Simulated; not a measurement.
# Sb2In2, PBE: a self-consistent calculation at fixed positions

Program: an electronic-structure code (development build), plane waves with its own PAW datasets. The cell is strained, with displaced atoms. It was generated, and needn't be a real material.

## Input

Lengths are in Å, energies in eV and positions fractional. Keys for the starting density, mixing and convergence are left out.

```yaml
crystal:
  lattice:
    - [5.993787, 0.037181, 0.272131]
    - [0.03487, 5.453903, 0.092957]
    - [0.145927, 0.05315, 3.070065]
  atoms:
    - { symbol: Sb, position: [0.993982, 0.485623, 0.140085] }
    - { symbol: Sb, position: [0.501374, 0.969854, 0.801706] }
    - { symbol: In, position: [0.998914, 0.994524, 0.972156] }
    - { symbol: In, position: [0.491055, 0.510955, 0.022519] }
kpoints:
  mp_grid: { grid: [3, 4, 6], shift: [0.0, 0.5, 0.0] }
magnetization:
  spin_polarized: false
scf:
  occupations: { method: fermi_dirac }
  lower_state_search: "off"
hamiltonian:
  pseudopotentials: { kind: paw }
  xc: pbe
basis:
  ecutwfc: 420
```

## Result

- Free energy: -24163.7260 eV per cell, -6040.9315 eV per atom (its zero depends on the PAW datasets)
- Energy extrapolated to zero smearing: -24163.7020 eV per cell
- Valence electrons: 56
- k-points at the start of the run: 36
- Spin: not polarised

Electrons near each atom are the smooth valence density's integral over a sphere (radii in Å: Sb 1.40, In 1.40). The spheres may overlap, only waves up to 11 Å⁻¹ are summed, and the values aren't ionic charges.

| Atom | Electrons |
|---|---|
| Sb 1 | 13.17 |
| Sb 2 | 13.19 |
| In 3 | 11.55 |
| In 4 | 11.58 |

Long-wave Fourier components of the smooth valence density, as its integral over the cell times exp(-iG·r), in electrons:

| h k l | d, Å | Re | Im |
|---|---|---|---|
| 1 0 0 | 5.974 | 0.01 | 0.05 |
| 0 1 0 | 5.451 | -0.15 | 2.31 |
| 1 1 0 | 4.047 | -2.82 | -3.07 |
| 1 -1 0 | 4.006 | -2.90 | 3.58 |
| 0 0 1 | 3.059 | 23.8 | 1.86 |
| 2 0 0 | 2.987 | 32.5 | 1.46 |
| 1 0 1 | 2.831 | 2.78 | -12.4 |
| 0 2 0 | 2.726 | 29.2 | 3.99 |
| 0 1 1 | 2.707 | -4.63 | 16.7 |
| 2 1 0 | 2.631 | -0.01 | 0.11 |
| 0 1 -1 | 2.630 | -0.61 | -14.8 |
| 1 0 -1 | 2.626 | 2.37 | 11.3 |
| 2 -1 0 | 2.608 | -0.05 | -2.82 |
| 1 1 1 | 2.550 | 5.93 | -1.98 |

This state isn't known to be the ground state.
